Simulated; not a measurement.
# Ho4, PBE: a self-consistent calculation at fixed positions

Program: an electronic-structure code (development build), plane waves with its own PAW datasets. The cell is strained, with displaced atoms. It was generated, and needn't be a real material.

## Input

Lengths are in Å, energies in eV and positions fractional. Keys for the starting density, mixing and convergence are left out.

```yaml
crystal:
  lattice:
    - [5.421675, 3.052273, 0.087562]
    - [-1.829762, 3.091308, 0.013673]
    - [0.057997, 0.05827, 5.66052]
  atoms:
    - { symbol: Ho, position: [0.165839, 0.496073, 0.251664] }
    - { symbol: Ho, position: [0.671576, 0.026852, 0.253342] }
    - { symbol: Ho, position: [0.323686, 0.974426, 0.738595] }
    - { symbol: Ho, position: [0.817934, 0.536617, 0.761008] }
kpoints:
  mp_grid: { grid: [3, 5, 3], shift: [0.0, 0.0, 0.5] }
magnetization:
  spin_polarized: false
scf:
  occupations: { method: fermi_dirac }
  lower_state_search: "off"
hamiltonian:
  pseudopotentials: { kind: paw }
  xc: pbe
basis:
  ecutwfc: 420
```

## Result

- Free energy: -45268.1369 eV per cell, -11317.0342 eV per atom (its zero depends on the PAW datasets)
- Energy extrapolated to zero smearing: -45266.8104 eV per cell
- Valence electrons: 84
- k-points at the start of the run: 23
- Spin: not polarised

Electrons near each atom are the smooth valence density's integral over a sphere (radii in Å: Ho 1.40). The spheres may overlap, only waves up to 11 Å⁻¹ are summed, and the values aren't ionic charges.

| Atom | Electrons |
|---|---|
| Ho 1 | 18.97 |
| Ho 2 | 18.98 |
| Ho 3 | 18.97 |
| Ho 4 | 18.98 |

Long-wave Fourier components of the smooth valence density, as its integral over the cell times exp(-iG·r), in electrons:

| h k l | d, Å | Re | Im |
|---|---|---|---|
| 1 0 0 | 6.218 | -0.02 | 0.62 |
| 0 0 1 | 5.659 | -0.62 | -0.08 |
| 1 0 1 | 4.245 | 1.11 | 0.88 |
| 1 0 -1 | 4.128 | 1.03 | 2.95 |
| 0 1 0 | 3.591 | -0.01 | 2.94 |
| 1 -1 0 | 3.140 | -26.1 | -1.78 |
| 2 0 0 | 3.109 | -31.9 | -2.10 |
| 1 1 0 | 3.081 | -24.1 | 0.71 |
| 0 1 1 | 3.043 | -9.95 | 0.49 |
| 0 1 -1 | 3.021 | 5.86 | -0.27 |
| 0 0 2 | 2.829 | -51.8 | 0.75 |
| 2 0 1 | 2.758 | -41.4 | -2.43 |
| 1 -1 1 | 2.754 | 44.7 | 3.63 |
| 1 -1 -1 | 2.737 | -43.4 | -4.51 |

This state isn't known to be the ground state.
